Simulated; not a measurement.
# Pt2La2, a composed functional: a self-consistent calculation at fixed positions

Program: an electronic-structure code (development build), plane waves with its own PAW datasets. The cell is a known structure type with other elements put in, then strained and with its atoms displaced. It was generated, and needn't be a real material.

## Input

Lengths are in Å, energies in eV and positions fractional. Keys for the starting density, mixing and convergence are left out.

```yaml
crystal:
  lattice:
    - [4.010303, 0.069162, 0.027345]
    - [1.908593, -5.609844, 0.042456]
    - [-0.031794, 0.023972, -4.538132]
  atoms:
    - { symbol: Pt, position: [0.413764, 0.16538, 0.758288] }
    - { symbol: Pt, position: [0.563033, 0.837219, 0.244443] }
    - { symbol: La, position: [0.136465, 0.729904, 0.748675] }
    - { symbol: La, position: [0.870724, 0.260016, 0.261539] }
kpoints:
  mp_grid: { grid: [5, 3, 4], shift: [0.5, 0.0, 0.0] }
magnetization:
  spin_polarized: false
scf:
  occupations: { method: fermi_dirac }
  lower_state_search: "off"
hamiltonian:
  pseudopotentials: { kind: paw }
  xc: { exchange: r2scan, correlation: pbesol }
basis:
  ecutwfc: 500
```

## Result

- Free energy: -37655.3162 eV per cell, -9413.8290 eV per atom (its zero depends on the PAW datasets)
- Energy extrapolated to zero smearing: -37655.2761 eV per cell
- Valence electrons: 58
- k-points at the start of the run: 31
- Spin: not polarised

Electrons near each atom are the smooth valence density's integral over a sphere (radii in Å: Pt 1.40, La 1.40). The spheres may overlap, only waves up to 11 Å⁻¹ are summed, and the values aren't ionic charges.

| Atom | Electrons |
|---|---|
| Pt 1 | 17.08 |
| Pt 2 | 17.08 |
| La 3 | 8.22 |
| La 4 | 8.23 |

Long-wave Fourier components of the smooth valence density, as its integral over the cell times exp(-iG·r), in electrons:

| h k l | d, Å | Re | Im |
|---|---|---|---|
| 0 1 0 | 5.642 | 14.5 | -0.18 |
| 0 0 1 | 4.538 | 0.71 | 0.00 |
| 1 0 0 | 3.819 | -15.9 | -1.90 |
| 1 1 0 | 3.737 | -14.5 | -1.36 |
| 0 1 -1 | 3.554 | -10.8 | 0.65 |
| 0 1 1 | 3.518 | 12.0 | -0.36 |
| 1 0 -1 | 2.936 | -16.4 | -0.92 |
| 1 1 -1 | 2.908 | 15.9 | 1.00 |
| 1 0 1 | 2.908 | 14.2 | 0.28 |
| 1 1 1 | 2.861 | -17.5 | -0.55 |
| 0 2 0 | 2.821 | -16.9 | -0.28 |
| 1 -1 0 | 2.791 | -6.90 | 0.20 |
| 1 2 0 | 2.697 | -4.67 | -0.19 |
| 0 2 -1 | 2.407 | -16.0 | 0.06 |

This state isn't known to be the ground state.
